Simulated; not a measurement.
# MgRh6As4, PBE: a self-consistent calculation at fixed positions

Program: an electronic-structure code (development build), plane waves with its own PAW datasets. The cell is strained, with displaced atoms. It was generated, and needn't be a real material.

## Input

Lengths are in Å, energies in eV and positions fractional. Keys for the starting density, mixing and convergence are left out.

```yaml
crystal:
  lattice:
    - [3.797673, 6.364658, -0.101192]
    - [-3.673084, 6.292727, 0.019638]
    - [-0.060024, -0.02339, 3.71604]
  atoms:
    - { symbol: Mg, position: [0.989174, 0.97952, 0.023258] }
    - { symbol: Rh, position: [0.538901, 0.951934, 0.974784] }
    - { symbol: Rh, position: [0.889955, 0.572081, 0.959878] }
    - { symbol: Rh, position: [0.535845, 0.549547, 0.941296] }
    - { symbol: Rh, position: [0.183763, 0.620865, 0.535898] }
    - { symbol: Rh, position: [0.621912, 0.205295, 0.479128] }
    - { symbol: Rh, position: [0.209422, 0.205842, 0.461773] }
    - { symbol: As, position: [0.34881, 0.344099, 0.038351] }
    - { symbol: As, position: [0.813789, 0.381252, 0.503091] }
    - { symbol: As, position: [0.357739, 0.794922, 0.508415] }
    - { symbol: As, position: [0.800388, 0.810176, 0.485815] }
kpoints:
  mp_grid: { grid: [3, 3, 5], shift: [0.5, 0.0, 0.5] }
magnetization:
  spin_polarized: false
scf:
  occupations: { method: gaussian, width: 0.0366 }
  lower_state_search: "off"
hamiltonian:
  pseudopotentials: { kind: paw }
  xc: pbe
basis:
  ecutwfc: 420
```

## Result

- Free energy: -59769.5092 eV per cell, -5433.5917 eV per atom (its zero depends on the PAW datasets)
- Energy extrapolated to zero smearing: -59769.5077 eV per cell
- Valence electrons: 172
- k-points at the start of the run: 23
- Spin: not polarised

Electrons near each atom are the smooth valence density's integral over a sphere (radii in Å: Mg 1.40, Rh 1.40, As 1.40). The spheres may overlap, only waves up to 11 Å⁻¹ are summed, and the values aren't ionic charges.

| Atom | Electrons |
|---|---|
| Mg 1 | 8.80 |
| Rh 2 | 16.33 |
| Rh 3 | 16.50 |
| Rh 4 | 16.55 |
| Rh 5 | 16.56 |
| Rh 6 | 16.47 |
| Rh 7 | 16.25 |
| As 8 | 14.53 |
| As 9 | 14.42 |
| As 10 | 14.57 |
| As 11 | 14.56 |

Long-wave Fourier components of the smooth valence density, as its integral over the cell times exp(-iG·r), in electrons:

| h k l | d, Å | Re | Im |
|---|---|---|---|
| 1 0 0 | 6.486 | -16.8 | 3.07 |
| 0 1 0 | 6.378 | -16.0 | 3.37 |
| 1 1 0 | 6.327 | -11.8 | 7.07 |
| 1 -1 0 | 3.733 | -3.76 | -5.93 |
| 0 0 1 | 3.714 | -15.9 | 3.75 |
| 2 1 0 | 3.703 | -3.69 | -4.68 |
| 1 2 0 | 3.643 | -6.59 | 6.09 |
| 1 0 -1 | 3.272 | -8.29 | 8.35 |
| 2 0 0 | 3.243 | -9.07 | 10.4 |
| 0 1 1 | 3.240 | -15.4 | -2.77 |
| 1 1 -1 | 3.220 | -14.6 | -3.15 |
| 0 2 0 | 3.189 | -5.79 | 2.27 |
| 1 1 1 | 3.186 | -6.10 | 1.68 |
| 0 1 -1 | 3.180 | 5.27 | 12.7 |

This state isn't known to be the ground state.
